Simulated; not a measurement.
# Au2La2Mg3, a composed functional: a self-consistent calculation at fixed positions

Program: an electronic-structure code (development build), plane waves with its own PAW datasets. The cell is a crystal's, with a point defect. It was generated, and needn't be a real material.

## Input

Lengths are in Å, energies in eV and positions fractional. Keys for the starting density, mixing and convergence are left out.

```yaml
crystal:
  lattice:
    - [4.422936, -0.028719, 0.064588]
    - [2.245196, -5.286773, 0.01396]
    - [-0.115702, -0.027965, -7.922012]
  atoms:
    - { symbol: Au, position: [0.756057, 0.428813, 0.803166] }
    - { symbol: Au, position: [0.281295, 0.53503, 0.263761] }
    - { symbol: La, position: [0.044512, 0.921238, 0.74616] }
    - { symbol: La, position: [0.874818, 0.105369, 0.290122] }
    - { symbol: Mg, position: [0.660458, 0.716848, 0.406634] }
    - { symbol: Mg, position: [0.662727, 0.729148, 0.054187] }
    - { symbol: Mg, position: [0.343432, 0.303321, 0.54395] }
kpoints:
  mp_grid: { grid: [5, 4, 3], shift: [0.0, 0.0, 0.5] }
magnetization:
  spin_polarized: false
scf:
  occupations: { method: gaussian, width: 0.2452 }
  lower_state_search: "off"
hamiltonian:
  pseudopotentials: { kind: paw }
  xc: { exchange: r2scan, correlation: pbe }
basis:
  ecutwfc: 500
```

## Result

- Free energy: -44630.8559 eV per cell, -6375.8366 eV per atom (its zero depends on the PAW datasets)
- Energy extrapolated to zero smearing: -44630.7752 eV per cell
- Valence electrons: 90
- k-points at the start of the run: 31
- Spin: not polarised

Electrons near each atom are the smooth valence density's integral over a sphere (radii in Å: Au 1.40, La 1.40, Mg 1.40). The spheres may overlap, only waves up to 11 Å⁻¹ are summed, and the values aren't ionic charges.

| Atom | Electrons |
|---|---|
| Au 1 | 17.90 |
| Au 2 | 18.04 |
| La 3 | 8.21 |
| La 4 | 8.30 |
| Mg 5 | 9.12 |
| Mg 6 | 9.03 |
| Mg 7 | 9.05 |

Long-wave Fourier components of the smooth valence density, as its integral over the cell times exp(-iG·r), in electrons:

| h k l | d, Å | Re | Im |
|---|---|---|---|
| 0 0 1 | 7.919 | -6.20 | -6.37 |
| 0 1 0 | 5.272 | -23.5 | 4.28 |
| 0 1 1 | 4.403 | 10.1 | 10.0 |
| 0 1 -1 | 4.374 | -13.5 | 3.90 |
| 1 1 0 | 4.096 | 6.63 | -2.18 |
| 1 0 0 | 4.059 | -5.33 | 9.87 |
| 0 0 2 | 3.960 | -20.1 | 12.1 |
| 1 1 -1 | 3.675 | -14.3 | -14.8 |
| 1 0 -1 | 3.656 | 16.7 | 4.51 |
| 1 1 1 | 3.603 | 20.5 | -7.77 |
| 1 0 1 | 3.569 | -10.3 | 18.4 |
| 0 1 2 | 3.177 | 9.08 | -2.91 |
| 0 1 -2 | 3.155 | 11.8 | 11.3 |
| 1 1 -2 | 2.882 | -33.6 | -9.75 |

This state isn't known to be the ground state.
